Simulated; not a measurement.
# Tb3InN, r2SCAN: a self-consistent calculation at fixed positions

Program: an electronic-structure code (development build), plane waves with its own PAW datasets. The cell is disordered. It was generated, and needn't be a real material.

## Input

Lengths are in Å, energies in eV and positions fractional. Keys for the starting density, mixing and convergence are left out.

```yaml
crystal:
  lattice:
    - [5.317947, -0.283227, -0.434547]
    - [0.089231, 4.206327, -0.059668]
    - [-0.175353, -0.003374, 5.027222]
  atoms:
    - { symbol: Tb, position: [0.586562, 0.160746, 0.997787] }
    - { symbol: Tb, position: [0.152251, 0.112874, 0.375007] }
    - { symbol: Tb, position: [0.622201, 0.670959, 0.471371] }
    - { symbol: In, position: [0.95571, 0.663923, 0.961626] }
    - { symbol: "N", position: [0.196039, 0.619379, 0.632593] }
kpoints:
  mp_grid: { grid: [4, 4, 4], shift: [0.5, 0.5, 0.0] }
magnetization:
  spin_polarized: false
scf:
  occupations: { method: fermi_dirac }
  lower_state_search: standard
hamiltonian:
  pseudopotentials: { kind: paw }
  xc: r2scan
basis:
  ecutwfc: 500
```

## Result

- Free energy: -35850.8150 eV per cell, -7170.1630 eV per atom (its zero depends on the PAW datasets)
- Energy extrapolated to zero smearing: -35850.6402 eV per cell
- Valence electrons: 75
- k-points at the start of the run: 32
- Spin: not polarised

Electrons near each atom are the smooth valence density's integral over a sphere (radii in Å: Tb 1.40, In 1.40, N 1.02). The spheres may overlap, only waves up to 11 Å⁻¹ are summed, and the values aren't ionic charges.

| Atom | Electrons |
|---|---|
| Tb 1 | 16.98 |
| Tb 2 | 16.94 |
| Tb 3 | 16.96 |
| In 4 | 11.79 |
| N 5 | 4.68 |

Long-wave Fourier components of the smooth valence density, as its integral over the cell times exp(-iG·r), in electrons:

| h k l | d, Å | Re | Im |
|---|---|---|---|
| 1 0 0 | 5.304 | -3.93 | 4.96 |
| 0 0 1 | 4.995 | -3.51 | -7.70 |
| 0 1 0 | 4.205 | 3.61 | 2.27 |
| 1 0 -1 | 3.868 | 4.24 | 11.7 |
| 1 0 1 | 3.442 | -3.71 | 9.22 |
| 1 -1 0 | 3.349 | 7.36 | -11.1 |
| 0 1 -1 | 3.248 | 10.5 | -1.74 |
| 1 1 0 | 3.244 | -9.02 | -2.83 |
| 0 1 1 | 3.187 | -3.62 | -18.5 |
| 1 -1 -1 | 2.860 | -27.0 | -1.96 |
| 1 1 -1 | 2.834 | 10.7 | 31.0 |
| 1 -1 1 | 2.710 | -27.4 | -25.1 |
| 2 0 0 | 2.652 | 4.98 | -28.0 |
| 1 1 1 | 2.619 | -14.4 | 30.8 |

This state isn't known to be the ground state.
